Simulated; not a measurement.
# Sm2W2Cd2Se6, r2SCAN: a self-consistent calculation at fixed positions

Program: an electronic-structure code (development build), plane waves with its own PAW datasets. The cell is a known structure type with other elements put in, then strained and with its atoms displaced. It was generated, and needn't be a real material.

## Input

Lengths are in Å, energies in eV and positions fractional. Keys for the starting density, mixing and convergence are left out.

```yaml
crystal:
  lattice:
    - [3.975983, 0.006901, 0.10886]
    - [1.975328, -7.381898, -0.01052]
    - [-0.283602, -0.09221, -10.276824]
  atoms:
    - { symbol: Sm, position: [0.963585, 0.016891, 0.995125] }
    - { symbol: Sm, position: [0.985897, 0.00471, 0.494279] }
    - { symbol: W, position: [0.733847, 0.510619, 0.749139] }
    - { symbol: W, position: [0.259367, 0.483288, 0.257601] }
    - { symbol: Cd, position: [0.452529, 0.091442, 0.74692] }
    - { symbol: Cd, position: [0.570719, 0.908189, 0.256316] }
    - { symbol: Se, position: [0.401555, 0.238606, 0.947033] }
    - { symbol: Se, position: [0.610493, 0.768297, 0.450793] }
    - { symbol: Se, position: [0.65065, 0.757527, 0.046287] }
    - { symbol: Se, position: [0.399633, 0.242458, 0.559616] }
    - { symbol: Se, position: [0.053565, 0.878681, 0.74498] }
    - { symbol: Se, position: [0.920659, 0.134031, 0.260032] }
kpoints:
  mp_grid: { grid: [5, 3, 2], shift: [0.5, 0.5, 0.5] }
magnetization:
  spin_polarized: false
scf:
  occupations: { method: gaussian, width: 0.1359 }
hamiltonian:
  pseudopotentials: { kind: paw }
  xc: r2scan
basis:
  ecutwfc: 500
```

## Result

- Free energy: -86696.8579 eV per cell, -7224.7382 eV per atom (its zero depends on the PAW datasets)
- Energy extrapolated to zero smearing: -86696.7721 eV per cell
- Valence electrons: 196
- k-points at the start of the run: 15
- Spin: not polarised

Electrons near each atom are the smooth valence density's integral over a sphere (radii in Å: Sm 1.40, W 1.40, Cd 1.40, Se 1.40). The spheres may overlap, only waves up to 11 Å⁻¹ are summed, and the values aren't ionic charges.

| Atom | Electrons |
|---|---|
| Sm 1 | 14.00 |
| Sm 2 | 14.05 |
| W 3 | 11.70 |
| W 4 | 11.72 |
| Cd 5 | 19.35 |
| Cd 6 | 19.21 |
| Se 7 | 15.34 |
| Se 8 | 15.36 |
| Se 9 | 15.14 |
| Se 10 | 15.36 |
| Se 11 | 15.27 |
| Se 12 | 15.29 |

Long-wave Fourier components of the smooth valence density, as its integral over the cell times exp(-iG·r), in electrons:

| h k l | d, Å | Re | Im |
|---|---|---|---|
| 0 0 1 | 10.264 | -2.97 | 1.54 |
| 0 1 0 | 7.384 | 59.4 | -3.21 |
| 0 1 1 | 6.045 | 13.4 | -0.17 |
| 0 1 -1 | 5.945 | -17.0 | -1.48 |
| 0 0 2 | 5.132 | -14.3 | 3.69 |
| 0 1 2 | 4.250 | -0.32 | 3.64 |
| 0 1 -2 | 4.180 | 0.00 | -1.27 |
| 1 0 0 | 3.838 | -23.5 | 10.8 |
| 1 1 0 | 3.833 | -21.1 | 9.06 |
| 0 2 0 | 3.692 | 0.98 | -0.97 |
| 1 0 -1 | 3.665 | -12.1 | 5.83 |
| 1 1 -1 | 3.649 | 7.04 | 1.07 |
| 1 1 1 | 3.535 | -10.7 | 3.09 |
| 1 0 1 | 3.529 | 14.9 | 1.07 |

This state isn't known to be the ground state.
